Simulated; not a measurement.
# LaO6N3, r2SCAN: a self-consistent calculation at fixed positions

Program: an electronic-structure code (development build), plane waves with its own PAW datasets. The cell is a slab in vacuum. It was generated, and needn't be a real material.

## Input

Lengths are in Å, energies in eV and positions fractional. Keys for the starting density, mixing and convergence are left out.

```yaml
crystal:
  lattice:
    - [6.105831, 0.0, 0.0]
    - [2.620786, -5.511686, 0.0]
    - [0.0, 0.0, 15.510185]
  atoms:
    - { symbol: La, position: [0.799947, 0.211983, 0.180867] }
    - { symbol: O, position: [0.834846, 0.563192, 0.152643] }
    - { symbol: O, position: [0.367299, 0.625294, 0.018656] }
    - { symbol: O, position: [0.461246, 0.156767, 0.153153] }
    - { symbol: O, position: [0.894206, 0.821256, 0.083374] }
    - { symbol: O, position: [0.685602, 0.302934, 0.034917] }
    - { symbol: O, position: [0.157921, 0.103361, 0.087482] }
    - { symbol: "N", position: [0.883159, 0.648501, 0.098253] }
    - { symbol: "N", position: [0.299346, 0.683939, 0.217205] }
    - { symbol: "N", position: [0.342343, 0.129648, 0.085736] }
kpoints:
  mp_grid: { grid: [3, 3, 1], shift: [0.5, 0.5, 0.0] }
magnetization:
  spin_polarized: false
scf:
  occupations: { method: fermi_dirac, width: 0.0573 }
  lower_state_search: "off"
hamiltonian:
  pseudopotentials: { kind: paw }
  xc: r2scan
basis:
  ecutwfc: 500
```

## Result

- Free energy: -10807.4086 eV per cell, -1080.7409 eV per atom (its zero depends on the PAW datasets)
- Energy extrapolated to zero smearing: -10807.3284 eV per cell
- Valence electrons: 62
- k-points at the start of the run: 5
- Spin: not polarised

Electrons near each atom are the smooth valence density's integral over a sphere (radii in Å: La 1.40, O 0.95, N 1.02). The spheres may overlap, only waves up to 11 Å⁻¹ are summed, and the values aren't ionic charges.

| Atom | Electrons |
|---|---|
| La 1 | 8.20 |
| O 2 | 6.38 |
| O 3 | 5.12 |
| O 4 | 5.88 |
| O 5 | 6.24 |
| O 6 | 5.31 |
| O 7 | 6.04 |
| N 8 | 7.20 |
| N 9 | 4.16 |
| N 10 | 5.88 |

Long-wave Fourier components of the smooth valence density, as its integral over the cell times exp(-iG·r), in electrons:

| h k l | d, Å | Re | Im |
|---|---|---|---|
| 0 0 1 | 15.510 | 42.5 | -37.2 |
| 0 0 2 | 7.755 | 6.06 | -41.7 |
| 1 0 0 | 5.514 | 0.30 | 5.20 |
| 0 1 0 | 5.512 | -0.64 | -5.22 |
| 1 0 1 | 5.196 | 4.54 | 1.39 |
| 1 0 -1 | 5.196 | -4.36 | 5.06 |
| 0 1 1 | 5.194 | -4.20 | -4.29 |
| 0 1 -1 | 5.194 | 3.79 | -2.67 |
| 0 0 3 | 5.170 | -12.4 | -21.1 |
| 1 1 0 | 5.161 | 4.60 | 1.01 |
| 1 1 1 | 4.897 | 2.20 | 0.21 |
| 1 1 -1 | 4.897 | 1.41 | 1.29 |
| 1 0 2 | 4.494 | 4.57 | -5.60 |
| 1 0 -2 | 4.494 | -7.10 | 2.15 |

This state isn't known to be the ground state.
